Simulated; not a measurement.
# Ce4Rh4Sb4, PBE: a self-consistent calculation at fixed positions

Program: an electronic-structure code (development build), plane waves with its own PAW datasets. The cell matches entry 4001286 of the Crystallography Open Database, at 1.045 times its volume per atom.

## Input

Lengths are in Å, energies in eV and positions fractional. Keys for the starting density, mixing and convergence are left out.

```yaml
crystal:
  lattice:
    - [7.525468, 0.0, 0.0]
    - [0.0, 4.686293, 0.0]
    - [0.0, 0.0, 7.973903]
  atoms:
    - { symbol: Ce, position: [0.01156, 0.25, 0.69966] }
    - { symbol: Ce, position: [0.48844, 0.75, 0.19966] }
    - { symbol: Ce, position: [0.51156, 0.25, 0.80034] }
    - { symbol: Ce, position: [0.98844, 0.75, 0.30034] }
    - { symbol: Rh, position: [0.30272, 0.25, 0.41656] }
    - { symbol: Rh, position: [0.19728, 0.75, 0.91656] }
    - { symbol: Rh, position: [0.80272, 0.25, 0.08344] }
    - { symbol: Rh, position: [0.69728, 0.75, 0.58344] }
    - { symbol: Sb, position: [0.18919, 0.25, 0.08955] }
    - { symbol: Sb, position: [0.31081, 0.75, 0.58955] }
    - { symbol: Sb, position: [0.68919, 0.25, 0.41045] }
    - { symbol: Sb, position: [0.81081, 0.75, 0.91045] }
kpoints:
  mp_grid: { grid: [3, 4, 3], shift: [0.5, 0.5, 0.0] }
magnetization:
  spin_polarized: false
scf:
  occupations: { method: fermi_dirac }
  lower_state_search: "off"
hamiltonian:
  pseudopotentials: { kind: paw }
  xc: pbe
basis:
  ecutwfc: 420
```

## Result

- Free energy: -77863.4686 eV per cell, -6488.6224 eV per atom (its zero depends on the PAW datasets)
- Energy extrapolated to zero smearing: -77863.0997 eV per cell
- Valence electrons: 176
- k-points at the start of the run: 8
- Spin: not polarised

Electrons near each atom are the smooth valence density's integral over a sphere (radii in Å: Ce 1.40, Rh 1.40, Sb 1.40). The spheres may overlap, only waves up to 11 Å⁻¹ are summed, and the values aren't ionic charges.

| Atom | Electrons |
|---|---|
| Ce 1 | 9.30 |
| Ce 2 | 9.30 |
| Ce 3 | 9.30 |
| Ce 4 | 9.30 |
| Rh 5 | 16.23 |
| Rh 6 | 16.23 |
| Rh 7 | 16.23 |
| Rh 8 | 16.23 |
| Sb 9 | 13.26 |
| Sb 10 | 13.26 |
| Sb 11 | 13.26 |
| Sb 12 | 13.26 |

Long-wave Fourier components of the smooth valence density, as its integral over the cell times exp(-iG·r), in electrons:

| h k l | d, Å | Re | Im |
|---|---|---|---|
| 1 0 1 | 5.473 | 21.5 | 0.00 |
| 1 0 -1 | 5.473 | 21.5 | 0.00 |
| 0 1 1 | 4.040 | -23.8 | 0.00 |
| 0 1 -1 | 4.040 | 23.8 | 0.00 |
| 0 0 2 | 3.987 | 23.0 | 0.00 |
| 2 0 0 | 3.763 | -45.1 | 0.00 |
| 1 1 1 | 3.560 | 8.76 | 0.00 |
| 1 1 -1 | 3.560 | 8.76 | 0.00 |
| 1 -1 1 | 3.560 | -8.76 | 0.00 |
| 1 -1 -1 | 3.560 | -8.76 | 0.00 |
| 1 0 2 | 3.523 | 5.11 | 0.00 |
| 1 0 -2 | 3.523 | -5.11 | 0.00 |
| 2 0 1 | 3.403 | 3.11 | 0.00 |
| 2 0 -1 | 3.403 | -3.11 | 0.00 |

This state isn't known to be the ground state.
